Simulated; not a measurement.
# O8Ce2V2, a composed functional: a self-consistent calculation at fixed positions

Program: an electronic-structure code (development build), plane waves with its own PAW datasets. The cell is a slab in vacuum. It was generated, and needn't be a real material.

## Input

Lengths are in Å, energies in eV and positions fractional. Keys for the starting density, mixing and convergence are left out.

```yaml
crystal:
  lattice:
    - [6.144484, 0.0, 0.0]
    - [-1.561203, -5.759842, 0.0]
    - [0.0, 0.0, 20.76647843]
  atoms:
    - { symbol: O, position: [0.490237, 0.904547, 0.55519526] }
    - { symbol: O, position: [0.013703, 0.968935, 0.56442746] }
    - { symbol: O, position: [0.096331, 0.490318, 0.55245388] }
    - { symbol: O, position: [0.38858, 0.624294, 0.42071007] }
    - { symbol: O, position: [0.419104, 0.208448, 0.45165858] }
    - { symbol: O, position: [0.531024, 0.462032, 0.58001062] }
    - { symbol: O, position: [0.794075, 0.581561, 0.44730538] }
    - { symbol: O, position: [0.893088, 0.115737, 0.42996367] }
    - { symbol: Ce, position: [0.161778, 0.845993, 0.46918753] }
    - { symbol: Ce, position: [0.758477, 0.235008, 0.53072993] }
    - { symbol: V, position: [0.340784, 0.626489, 0.5906865] }
    - { symbol: V, position: [0.553348, 0.441647, 0.4093135] }
kpoints:
  mp_grid: { grid: [3, 3, 1], shift: [0.0, 0.0, 0.0] }
magnetization:
  spin_polarized: false
scf:
  occupations: { method: fermi_dirac, width: 0.0105 }
  lower_state_search: "off"
hamiltonian:
  pseudopotentials: { kind: paw }
  xc: { exchange: rpw86, correlation: pbe }
efield:
  axis: 3
  dipole_correction: true
basis:
  ecutwfc: 420
```

## Result

- Free energy: -23728.5069 eV per cell, -1977.3756 eV per atom (its zero depends on the PAW datasets)
- Energy extrapolated to zero smearing: -23728.5009 eV per cell
- Valence electrons: 98
- k-points at the start of the run: 5
- Spin: not polarised

Electrons near each atom are the smooth valence density's integral over a sphere (radii in Å: O 0.95, Ce 1.40, V 1.40). The spheres may overlap, only waves up to 11 Å⁻¹ are summed, and the values aren't ionic charges.

| Atom | Electrons |
|---|---|
| O 1 | 5.65 |
| O 2 | 5.44 |
| O 3 | 5.73 |
| O 4 | 5.69 |
| O 5 | 5.75 |
| O 6 | 5.64 |
| O 7 | 5.70 |
| O 8 | 5.41 |
| Ce 9 | 9.18 |
| Ce 10 | 9.22 |
| V 11 | 13.56 |
| V 12 | 14.23 |

Long-wave Fourier components of the smooth valence density, as its integral over the cell times exp(-iG·r), in electrons:

| h k l | d, Å | Re | Im |
|---|---|---|---|
| 0 0 1 | 20.767 | -88.6 | 0.07 |
| 0 0 2 | 10.383 | 63.4 | -0.15 |
| 0 0 3 | 6.922 | -30.1 | 0.23 |
| 1 0 0 | 5.931 | -15.2 | -4.63 |
| 0 1 0 | 5.760 | -16.0 | 2.48 |
| 1 0 1 | 5.702 | 17.6 | 5.57 |
| 1 0 -1 | 5.702 | 6.77 | 1.89 |
| 0 1 1 | 5.550 | 8.23 | -0.61 |
| 0 1 -1 | 5.550 | 17.3 | -2.96 |
| 0 0 4 | 5.192 | -2.35 | -0.30 |
| 1 0 2 | 5.150 | -13.0 | -4.50 |
| 1 0 -2 | 5.150 | 4.46 | 1.72 |
| 0 1 2 | 5.037 | 2.96 | -2.03 |
| 0 1 -2 | 5.037 | -11.6 | 2.00 |

This state isn't known to be the ground state.
